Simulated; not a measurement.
# HoCu2Rb, PBE: a self-consistent calculation at fixed positions

Program: an electronic-structure code (development build), plane waves with its own PAW datasets. The cell is a known structure type with other elements put in, at an estimated volume. It was generated, and needn't be a real material.

## Input

Lengths are in Å, energies in eV and positions fractional. Keys for the starting density, mixing and convergence are left out.

```yaml
crystal:
  lattice:
    - [1.903135, 3.296322, 0.0]
    - [-1.903135, 3.296322, 0.0]
    - [0.0, -2.197548, 7.179463]
  atoms:
    - { symbol: Ho, position: [0.5, 0.5, 0.5] }
    - { symbol: Cu, position: [0.2309, 0.2309, 0.6927] }
    - { symbol: Cu, position: [0.7691, 0.7691, 0.3073] }
    - { symbol: Rb, position: [0.0, 0.0, 0.0] }
kpoints:
  mp_grid: { grid: [6, 6, 3], shift: [0.0, 0.0, 0.0] }
magnetization:
  spin_polarized: false
scf:
  occupations: { method: tetrahedron }
  lower_state_search: "off"
hamiltonian:
  pseudopotentials: { kind: paw }
  xc: pbe
basis:
  ecutwfc: 420
```

## Result

- Free energy: -27831.6518 eV per cell, -6957.9129 eV per atom (its zero depends on the PAW datasets)
- Valence electrons: 68
- k-points at the start of the run: 34
- Spin: not polarised

Electrons near each atom are the smooth valence density's integral over a sphere (radii in Å: Ho 1.40, Cu 1.40, Rb 1.40). The spheres may overlap, only waves up to 11 Å⁻¹ are summed, and the values aren't ionic charges.

| Atom | Electrons |
|---|---|
| Ho 1 | 19.32 |
| Cu 2 | 18.57 |
| Cu 3 | 18.57 |
| Rb 4 | 7.59 |

Long-wave Fourier components of the smooth valence density, as its integral over the cell times exp(-iG·r), in electrons:

| h k l | d, Å | Re | Im |
|---|---|---|---|
| 0 0 1 | 7.179 | -24.3 | 0.00 |
| 0 0 2 | 3.590 | -3.39 | 0.00 |
| 1 0 0 | 3.258 | -6.07 | 0.00 |
| 0 1 0 | 3.258 | -6.07 | 0.00 |
| 1 1 -1 | 3.258 | -6.07 | 0.00 |
| 1 0 -1 | 3.152 | -10.5 | 0.00 |
| 0 1 -1 | 3.152 | -10.5 | 0.00 |
| 1 1 0 | 3.152 | -10.5 | 0.00 |
| 0 1 1 | 2.811 | 41.8 | 0.00 |
| 1 0 1 | 2.811 | 41.8 | 0.00 |
| 1 1 -2 | 2.811 | 41.8 | 0.00 |
| 1 0 -2 | 2.618 | 6.47 | 0.00 |
| 0 1 -2 | 2.618 | 6.47 | 0.00 |
| 1 1 1 | 2.618 | 6.47 | 0.00 |

This state isn't known to be the ground state.
